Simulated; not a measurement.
# HgS4Ag, a composed functional: a self-consistent calculation at fixed positions

Program: an electronic-structure code (development build), plane waves with its own PAW datasets. The cell is a known structure type with other elements put in, then strained and with its atoms displaced. It was generated, and needn't be a real material.

## Input

Lengths are in Å, energies in eV and positions fractional. Keys for the starting density, mixing and convergence are left out.

```yaml
crystal:
  lattice:
    - [-0.103614, -0.034194, 4.301083]
    - [5.637018, -5.77854, 2.058516]
    - [5.760507, 5.798416, -2.333225]
  atoms:
    - { symbol: Hg, position: [0.00901, 0.037484, 0.01543] }
    - { symbol: S, position: [0.462025, 0.975788, 0.293516] }
    - { symbol: S, position: [0.596747, 0.301043, 0.006581] }
    - { symbol: S, position: [0.220354, 0.95598, 0.711519] }
    - { symbol: S, position: [0.930912, 0.717657, 0.058667] }
    - { symbol: Ag, position: [0.730672, 0.53165, 0.531604] }
kpoints:
  mp_grid: { grid: [5, 3, 3], shift: [0.0, 0.0, 0.5] }
magnetization:
  spin_polarized: false
scf:
  occupations: { method: fermi_dirac }
  lower_state_search: "off"
hamiltonian:
  pseudopotentials: { kind: paw }
  xc: { exchange: r2scan, correlation: pbe }
basis:
  ecutwfc: 500
```

## Result

- Free energy: -25041.5156 eV per cell, -4173.5859 eV per atom (its zero depends on the PAW datasets)
- Energy extrapolated to zero smearing: -25041.2651 eV per cell
- Valence electrons: 63
- k-points at the start of the run: 23
- Spin: not polarised

Electrons near each atom are the smooth valence density's integral over a sphere (radii in Å: Hg 1.40, S 1.32, Ag 1.40). The spheres may overlap, only waves up to 11 Å⁻¹ are summed, and the values aren't ionic charges.

| Atom | Electrons |
|---|---|
| Hg 1 | 18.42 |
| S 2 | 4.87 |
| S 3 | 4.97 |
| S 4 | 4.82 |
| S 5 | 4.79 |
| Ag 6 | 17.62 |

Long-wave Fourier components of the smooth valence density, as its integral over the cell times exp(-iG·r), in electrons:

| h k l | d, Å | Re | Im |
|---|---|---|---|
| 0 0 1 | 8.118 | 8.92 | -0.42 |
| 0 1 0 | 8.094 | 8.56 | 1.63 |
| 0 1 -1 | 5.771 | 27.8 | -3.55 |
| 0 1 1 | 5.694 | 27.5 | -12.4 |
| 1 0 -1 | 4.086 | 17.3 | -11.8 |
| 0 0 2 | 4.059 | 28.4 | -11.3 |
| 1 1 -1 | 4.048 | 11.4 | 12.5 |
| 0 2 0 | 4.047 | 27.3 | -8.74 |
| 1 0 0 | 4.006 | 10.5 | 13.0 |
| 1 1 0 | 3.958 | 12.2 | -18.5 |
| 0 1 -2 | 3.648 | -8.94 | -6.14 |
| 0 2 -1 | 3.642 | -6.57 | -3.19 |
| 0 1 2 | 3.609 | -3.89 | 0.78 |
| 0 2 1 | 3.603 | -7.86 | 1.28 |

This state isn't known to be the ground state.
